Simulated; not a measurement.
# EuPd3B, PBE: a self-consistent calculation at fixed positions

Program: an electronic-structure code (development build), plane waves with its own PAW datasets. The cell is strained, with displaced atoms. It was generated, and needn't be a real material.

## Input

Lengths are in Å, energies in eV and positions fractional. Keys for the starting density, mixing and convergence are left out.

```yaml
crystal:
  lattice:
    - [4.222826, -0.024353, -0.023938]
    - [-0.024353, 4.25589, -0.000227]
    - [-0.023938, -0.000227, 4.257981]
  atoms:
    - { symbol: Eu, position: [0.996893, 0.997395, 0.015271] }
    - { symbol: Pd, position: [0.98311, 0.496552, 0.487999] }
    - { symbol: Pd, position: [0.488739, 0.006556, 0.498886] }
    - { symbol: Pd, position: [0.491535, 0.496508, 0.007312] }
    - { symbol: B, position: [0.49223, 0.503996, 0.499119] }
kpoints:
  mp_grid: { grid: [4, 4, 4], shift: [0.0, 0.5, 0.5] }
magnetization:
  spin_polarized: true
scf:
  occupations: { method: fermi_dirac, width: 0.0137 }
hamiltonian:
  pseudopotentials: { kind: paw }
  xc: pbe
basis:
  ecutwfc: 420
```

## Result

- Free energy: -29843.2141 eV per cell, -5968.6428 eV per atom (its zero depends on the PAW datasets)
- Energy extrapolated to zero smearing: -29843.2119 eV per cell
- Valence electrons: 74
- k-points at the start of the run: 32
- Spin: collinear
- Total spin moment of the cell: about 6.6 μB

Electrons near each atom are the smooth valence density's integral over a sphere (radii in Å: Eu 1.40, Pd 1.40, B 1.15). The spheres may overlap, only waves up to 11 Å⁻¹ are summed, and the values aren't ionic charges. The spin moments are the program's own, from other spheres that don't overlap.

| Atom | Electrons | Spin moment, μB |
|---|---|---|
| Eu 1 | 14.94 | 6.58 |
| Pd 2 | 17.56 | -0.05 |
| Pd 3 | 17.54 | -0.04 |
| Pd 4 | 17.54 | -0.03 |
| B 5 | 3.22 | -0.01 |

Long-wave Fourier components of the smooth valence density, as its integral over the cell times exp(-iG·r), in electrons:

| h k l | d, Å | Re | Im |
|---|---|---|---|
| 0 0 1 | 4.258 | -3.97 | -3.06 |
| 0 1 0 | 4.256 | -3.94 | -0.96 |
| 1 0 0 | 4.222 | -3.95 | -0.11 |
| 1 0 -1 | 3.015 | -0.63 | 0.40 |
| 1 -1 0 | 3.015 | -0.50 | -1.80 |
| 0 1 -1 | 3.010 | -0.65 | 0.19 |
| 0 1 1 | 3.010 | -0.69 | 1.01 |
| 1 0 1 | 2.981 | -0.50 | -1.95 |
| 1 1 0 | 2.980 | -0.57 | -0.58 |
| 1 -1 -1 | 2.470 | 36.0 | 2.59 |
| 1 -1 1 | 2.451 | 35.6 | 1.73 |
| 1 1 -1 | 2.451 | 35.7 | 2.91 |
| 1 1 1 | 2.432 | 35.3 | 2.06 |
| 0 0 2 | 2.129 | 31.1 | -0.66 |

This state isn't known to be the ground state.
